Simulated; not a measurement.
# W2Mg2, a composed functional: a self-consistent calculation at fixed positions

Program: an electronic-structure code (development build), plane waves with its own PAW datasets. The cell matches entry 9015083 of the Crystallography Open Database, at 0.972 times its volume per atom.

## Input

Lengths are in Å, energies in eV and positions fractional. Keys for the starting density, mixing and convergence are left out.

```yaml
crystal:
  lattice:
    - [4.63554221, 0.0, 0.0]
    - [0.0, 5.60623268, 0.0]
    - [0.02807078, 0.0, 4.87318309]
  atoms:
    - { symbol: W, position: [0.0, 0.182, 0.25] }
    - { symbol: W, position: [0.0, 0.818, 0.75] }
    - { symbol: Mg, position: [0.5, 0.68, 0.25] }
    - { symbol: Mg, position: [0.5, 0.32, 0.75] }
kpoints:
  mp_grid: { grid: [4, 3, 4], shift: [0.0, 0.0, 0.5] }
magnetization:
  spin_polarized: false
scf:
  occupations: { method: fermi_dirac, width: 0.0645 }
  lower_state_search: "off"
hamiltonian:
  pseudopotentials: { kind: paw }
  xc: { exchange: r2scan, correlation: pbesol }
basis:
  ecutwfc: 500
```

## Result

- Free energy: -24665.3677 eV per cell, -6166.3419 eV per atom (its zero depends on the PAW datasets)
- Energy extrapolated to zero smearing: -24665.3441 eV per cell
- Valence electrons: 48
- k-points at the start of the run: 16
- Spin: not polarised

Electrons near each atom are the smooth valence density's integral over a sphere (radii in Å: W 1.40, Mg 1.40). The spheres may overlap, only waves up to 11 Å⁻¹ are summed, and the values aren't ionic charges.

| Atom | Electrons |
|---|---|
| W 1 | 11.73 |
| W 2 | 11.73 |
| Mg 3 | 8.62 |
| Mg 4 | 8.62 |

Long-wave Fourier components of the smooth valence density, as its integral over the cell times exp(-iG·r), in electrons:

| h k l | d, Å | Re | Im |
|---|---|---|---|
| 0 1 0 | 5.606 | 2.11 | 0.00 |
| 1 0 0 | 4.636 | 4.22 | 0.00 |
| 0 1 1 | 3.678 | -2.12 | 0.00 |
| 0 1 -1 | 3.678 | 2.12 | 0.00 |
| 1 1 0 | 3.572 | 13.7 | 0.00 |
| 1 -1 0 | 3.572 | 13.7 | 0.00 |
| 1 1 1 | 2.887 | -24.8 | 0.00 |
| 1 -1 1 | 2.887 | 24.8 | 0.00 |
| 1 1 -1 | 2.875 | 24.7 | 0.00 |
| 1 -1 -1 | 2.875 | -24.7 | 0.00 |
| 0 2 0 | 2.803 | -17.1 | 0.00 |
| 0 0 2 | 2.437 | -23.6 | 0.00 |
| 0 2 1 | 2.430 | -18.0 | 0.00 |
| 0 2 -1 | 2.430 | 18.0 | 0.00 |

This state isn't known to be the ground state.
